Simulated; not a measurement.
# YSn3, a composed functional: a self-consistent calculation at fixed positions

Program: an electronic-structure code (development build), plane waves with its own PAW datasets. The cell is a known structure type with other elements put in, at an estimated volume. It was generated, and needn't be a real material.

## Input

Lengths are in Å, energies in eV and positions fractional. Keys for the starting density, mixing and convergence are left out.

```yaml
crystal:
  lattice:
    - [4.676341, 0.0, 0.0]
    - [0.0, 4.676341, 0.0]
    - [0.0, 0.0, 4.676341]
  atoms:
    - { symbol: "Y", position: [0.0, 0.0, 0.0] }
    - { symbol: Sn, position: [0.0, 0.5, 0.5] }
    - { symbol: Sn, position: [0.5, 0.0, 0.5] }
    - { symbol: Sn, position: [0.5, 0.5, 0.0] }
kpoints:
  mp_grid: { grid: [4, 4, 4], shift: [0.0, 0.0, 0.0] }
magnetization:
  spin_polarized: false
scf:
  occupations: { method: fermi_dirac }
  lower_state_search: "off"
hamiltonian:
  pseudopotentials: { kind: paw }
  xc: { exchange: r2scan, correlation: pbe }
basis:
  ecutwfc: 500
```

## Result

- Free energy: -21975.5115 eV per cell, -5493.8779 eV per atom (its zero depends on the PAW datasets)
- Energy extrapolated to zero smearing: -21975.4779 eV per cell
- Valence electrons: 53
- k-points at the start of the run: 10
- Spin: not polarised

Electrons near each atom are the smooth valence density's integral over a sphere (radii in Å: Y 1.40, Sn 1.40). The spheres may overlap, only waves up to 11 Å⁻¹ are summed, and the values aren't ionic charges.

| Atom | Electrons |
|---|---|
| Y 1 | 8.81 |
| Sn 2 | 12.22 |
| Sn 3 | 12.22 |
| Sn 4 | 12.22 |

Long-wave Fourier components of the smooth valence density, as its integral over the cell times exp(-iG·r), in electrons:

| h k l | d, Å | Re | Im |
|---|---|---|---|
| 0 0 1 | 4.676 | -3.18 | 0.00 |
| 0 1 0 | 4.676 | -3.18 | 0.00 |
| 1 0 0 | 4.676 | -3.18 | 0.00 |
| 0 1 1 | 3.307 | -3.14 | 0.00 |
| 0 1 -1 | 3.307 | -3.14 | 0.00 |
| 1 0 1 | 3.307 | -3.14 | 0.00 |
| 1 0 -1 | 3.307 | -3.14 | 0.00 |
| 1 1 0 | 3.307 | -3.14 | 0.00 |
| 1 -1 0 | 3.307 | -3.14 | 0.00 |
| 1 1 1 | 2.700 | 26.7 | 0.00 |
| 1 1 -1 | 2.700 | 26.7 | 0.00 |
| 1 -1 1 | 2.700 | 26.7 | 0.00 |
| 1 -1 -1 | 2.700 | 26.7 | 0.00 |
| 0 0 2 | 2.338 | 22.6 | 0.00 |

This state isn't known to be the ground state.
